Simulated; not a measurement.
# As2Rb2H4O8, a composed functional: a self-consistent calculation at fixed positions

Program: an electronic-structure code (development build), plane waves with its own PAW datasets. The cell is a slab in vacuum. It was generated, and needn't be a real material.

## Input

Lengths are in Å, energies in eV and positions fractional. Keys for the starting density, mixing and convergence are left out.

```yaml
crystal:
  lattice:
    - [7.053839, 0.0, 0.0]
    - [-2.380541, -6.419714, 0.0]
    - [0.0, 0.0, 14.841816]
  atoms:
    - { symbol: As, position: [0.550789, 0.529757, 0.335429] }
    - { symbol: As, position: [0.189685, 0.919558, 0.236906] }
    - { symbol: Rb, position: [0.807306, 0.310444, 0.126881] }
    - { symbol: Rb, position: [0.429498, 0.678288, 0.037418] }
    - { symbol: H, position: [0.460104, 0.208266, 0.331209] }
    - { symbol: H, position: [0.770188, 0.777843, 0.229586] }
    - { symbol: H, position: [0.212785, 0.624636, 0.263283] }
    - { symbol: H, position: [0.285388, 0.115246, 0.104913] }
    - { symbol: O, position: [0.200053, 0.218922, 0.03256] }
    - { symbol: O, position: [0.283975, 0.507406, 0.345947] }
    - { symbol: O, position: [0.943854, 0.983838, 0.223719] }
    - { symbol: O, position: [0.268073, 0.003398, 0.332049] }
    - { symbol: O, position: [0.589949, 0.312731, 0.340773] }
    - { symbol: O, position: [0.640238, 0.68014, 0.231399] }
    - { symbol: O, position: [0.141091, 0.692011, 0.221091] }
    - { symbol: O, position: [0.329851, 0.062541, 0.154975] }
kpoints:
  mp_grid: { grid: [3, 3, 1], shift: [0.0, 0.5, 0.0] }
magnetization:
  spin_polarized: false
scf:
  occupations: { method: gaussian, width: 0.1241 }
  lower_state_search: "off"
hamiltonian:
  pseudopotentials: { kind: paw }
  xc: { exchange: r2scan, correlation: pbe }
basis:
  ecutwfc: 500
```

## Result

- Free energy: -20886.1623 eV per cell, -1305.3851 eV per atom (its zero depends on the PAW datasets)
- Energy extrapolated to zero smearing: -20886.0816 eV per cell
- Valence electrons: 100
- k-points at the start of the run: 5
- Spin: not polarised

Electrons near each atom are the smooth valence density's integral over a sphere (radii in Å: As 1.40, Rb 1.40, H 0.66, O 0.95). The spheres may overlap, only waves up to 11 Å⁻¹ are summed, and the values aren't ionic charges.

| Atom | Electrons |
|---|---|
| As 1 | 15.46 |
| As 2 | 17.85 |
| Rb 3 | 7.44 |
| Rb 4 | 7.44 |
| H 5 | 1.10 |
| H 6 | 1.19 |
| H 7 | 0.93 |
| H 8 | 1.18 |
| O 9 | 5.41 |
| O 10 | 5.56 |
| O 11 | 5.59 |
| O 12 | 5.95 |
| O 13 | 6.08 |
| O 14 | 5.92 |
| O 15 | 6.26 |
| O 16 | 6.10 |

Long-wave Fourier components of the smooth valence density, as its integral over the cell times exp(-iG·r), in electrons:

| h k l | d, Å | Re | Im |
|---|---|---|---|
| 0 0 1 | 14.842 | 10.5 | -77.7 |
| 0 0 2 | 7.421 | -36.0 | 1.25 |
| 1 0 0 | 6.614 | -14.4 | -22.7 |
| 0 1 0 | 6.420 | -1.03 | 6.45 |
| 1 0 1 | 6.041 | -7.84 | 2.53 |
| 1 0 -1 | 6.041 | 22.9 | -14.0 |
| 0 1 1 | 5.892 | 18.2 | -4.08 |
| 0 1 -1 | 5.892 | -0.04 | 0.52 |
| 1 -1 0 | 5.703 | 15.3 | -18.0 |
| 1 -1 1 | 5.323 | -25.7 | -4.42 |
| 1 -1 -1 | 5.323 | 16.8 | 16.8 |
| 0 0 3 | 4.947 | 17.9 | 11.8 |
| 1 0 2 | 4.937 | -3.61 | -12.3 |
| 1 0 -2 | 4.937 | -3.40 | 22.1 |

This state isn't known to be the ground state.
